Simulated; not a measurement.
# AgSbTm2, PBE: a self-consistent calculation at fixed positions

Program: an electronic-structure code (development build), plane waves with its own PAW datasets. The cell is a known structure type with other elements put in, then strained and with its atoms displaced. It was generated, and needn't be a real material.

## Input

Lengths are in Å, energies in eV and positions fractional. Keys for the starting density, mixing and convergence are left out.

```yaml
crystal:
  lattice:
    - [0.014669, 3.718935, 3.771319]
    - [3.722591, 0.031957, 3.75403]
    - [3.764219, 3.743275, -0.009671]
  atoms:
    - { symbol: Ag, position: [0.780525, 0.754242, 0.750244] }
    - { symbol: Sb, position: [0.025444, 0.983992, 0.00811] }
    - { symbol: Tm, position: [0.228974, 0.261829, 0.269058], spin: 2.0 }
    - { symbol: Tm, position: [0.48698, 0.513482, 0.517272], spin: -2.0 }
kpoints:
  mp_grid: { grid: [4, 4, 4], shift: [0.0, 0.5, 0.5] }
magnetization:
  spin_polarized: true
scf:
  occupations: { method: fermi_dirac }
hamiltonian:
  pseudopotentials: { kind: paw }
  xc: pbe
basis:
  ecutwfc: 420
```

## Result

- Free energy: -39899.2665 eV per cell, -9974.8166 eV per atom (its zero depends on the PAW datasets)
- Energy extrapolated to zero smearing: -39899.0249 eV per cell
- Valence electrons: 80
- k-points at the start of the run: 32
- Spin: collinear
- Total spin moment of the cell: about -2.4 μB

Electrons near each atom are the smooth valence density's integral over a sphere (radii in Å: Ag 1.40, Sb 1.40, Tm 1.40). The spheres may overlap, only waves up to 11 Å⁻¹ are summed, and the values aren't ionic charges. The spin moments are the program's own, from other spheres that don't overlap.

| Atom | Electrons | Spin moment, μB |
|---|---|---|
| Ag 1 | 18.00 | 0.00 |
| Sb 2 | 13.09 | 0.00 |
| Tm 3 | 20.94 | -1.19 |
| Tm 4 | 20.89 | -1.18 |

Long-wave Fourier components of the smooth valence density, as its integral over the cell times exp(-iG·r), in electrons:

| h k l | d, Å | Re | Im |
|---|---|---|---|
| 0 0 1 | 4.347 | -9.39 | -1.60 |
| 1 1 1 | 4.332 | -9.44 | 4.34 |
| 1 0 0 | 4.309 | -1.91 | -6.64 |
| 0 1 0 | 4.283 | -8.22 | -0.40 |
| 1 1 0 | 3.767 | -3.68 | 1.46 |
| 0 1 1 | 3.736 | -4.05 | 0.94 |
| 1 0 1 | 3.715 | -3.99 | -0.10 |
| 1 0 -1 | 2.662 | 47.7 | 3.40 |
| 1 1 2 | 2.654 | 47.6 | -9.62 |
| 2 1 1 | 2.648 | 47.3 | -6.09 |
| 1 2 1 | 2.643 | 47.7 | -7.68 |
| 0 1 -1 | 2.642 | 48.3 | 1.91 |
| 1 -1 0 | 2.614 | 47.1 | 1.51 |
| 1 1 -1 | 2.273 | -1.88 | -4.77 |

This state isn't known to be the ground state. An open f shell has many self-consistent states, and a run often ends in a higher one.
